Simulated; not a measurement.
# RbZnF5Pb2Br2, a composed functional: a self-consistent calculation at fixed positions

Program: an electronic-structure code (development build), plane waves with its own PAW datasets. The cell is a stack of two films. It was generated, and needn't be a real material.

## Input

Lengths are in Å, energies in eV and positions fractional. Keys for the starting density, mixing and convergence are left out.

```yaml
crystal:
  lattice:
    - [4.39506, -0.081471, 0.015886]
    - [-0.081471, 4.389194, -0.068121]
    - [0.044757, -0.19193, 11.862805]
  atoms:
    - { symbol: Rb, position: [0.858484, 0.044718, 0.089042] }
    - { symbol: Zn, position: [0.355811, 0.614104, 0.275133] }
    - { symbol: F, position: [0.342146, 0.526311, 0.107078] }
    - { symbol: F, position: [0.813048, 0.46831, 0.271954] }
    - { symbol: F, position: [0.31671, 0.037739, 0.288826] }
    - { symbol: Pb, position: [0.29243, 0.185016, 0.8029] }
    - { symbol: Pb, position: [0.68631, 0.743669, 0.530469] }
    - { symbol: F, position: [0.331086, 0.681404, 0.697908] }
    - { symbol: F, position: [0.747702, 0.233066, 0.674193] }
    - { symbol: Br, position: [0.264344, 0.269497, 0.460851] }
    - { symbol: Br, position: [0.741453, 0.709886, 0.883302] }
kpoints:
  mp_grid: { grid: [4, 4, 2], shift: [0.5, 0.5, 0.0] }
magnetization:
  spin_polarized: false
scf:
  occupations: { method: fermi_dirac }
  lower_state_search: "off"
hamiltonian:
  pseudopotentials: { kind: paw }
  xc: { exchange: slater, correlation: lda }
basis:
  ecutwfc: 420
```

## Result

- Free energy: -38982.7922 eV per cell, -3543.8902 eV per atom (its zero depends on the PAW datasets)
- Energy extrapolated to zero smearing: -38982.7921 eV per cell
- Valence electrons: 98
- k-points at the start of the run: 16
- Spin: not polarised

Electrons near each atom are the smooth valence density's integral over a sphere (radii in Å: Rb 1.40, Zn 1.40, F 0.96, Pb 1.40, Br 1.40). The spheres may overlap, only waves up to 11 Å⁻¹ are summed, and the values aren't ionic charges.

| Atom | Electrons |
|---|---|
| Rb 1 | 7.48 |
| Zn 2 | 11.33 |
| F 3 | 6.63 |
| F 4 | 6.61 |
| F 5 | 6.68 |
| Pb 6 | 11.72 |
| Pb 7 | 11.72 |
| F 8 | 6.62 |
| F 9 | 6.60 |
| Br 10 | 6.07 |
| Br 11 | 6.09 |

Long-wave Fourier components of the smooth valence density, as its integral over the cell times exp(-iG·r), in electrons:

| h k l | d, Å | Re | Im |
|---|---|---|---|
| 0 0 1 | 11.858 | -7.40 | -3.29 |
| 0 0 2 | 5.929 | -19.9 | -3.22 |
| 1 0 0 | 4.393 | -16.1 | -7.73 |
| 0 1 0 | 4.385 | -8.24 | 3.28 |
| 0 1 -1 | 4.156 | -3.78 | -14.0 |
| 1 0 1 | 4.128 | 0.14 | -3.77 |
| 1 0 -1 | 4.111 | 11.1 | -3.84 |
| 0 1 1 | 4.072 | 8.18 | 4.54 |
| 0 0 3 | 3.953 | -2.46 | 3.85 |
| 0 1 -2 | 3.580 | 2.37 | 4.37 |
| 1 0 2 | 3.541 | 16.1 | 17.9 |
| 1 0 -2 | 3.519 | -3.05 | 19.0 |
| 0 1 2 | 3.474 | 9.16 | 9.23 |
| 1 -1 0 | 3.162 | 10.0 | 10.1 |

This state isn't known to be the ground state.
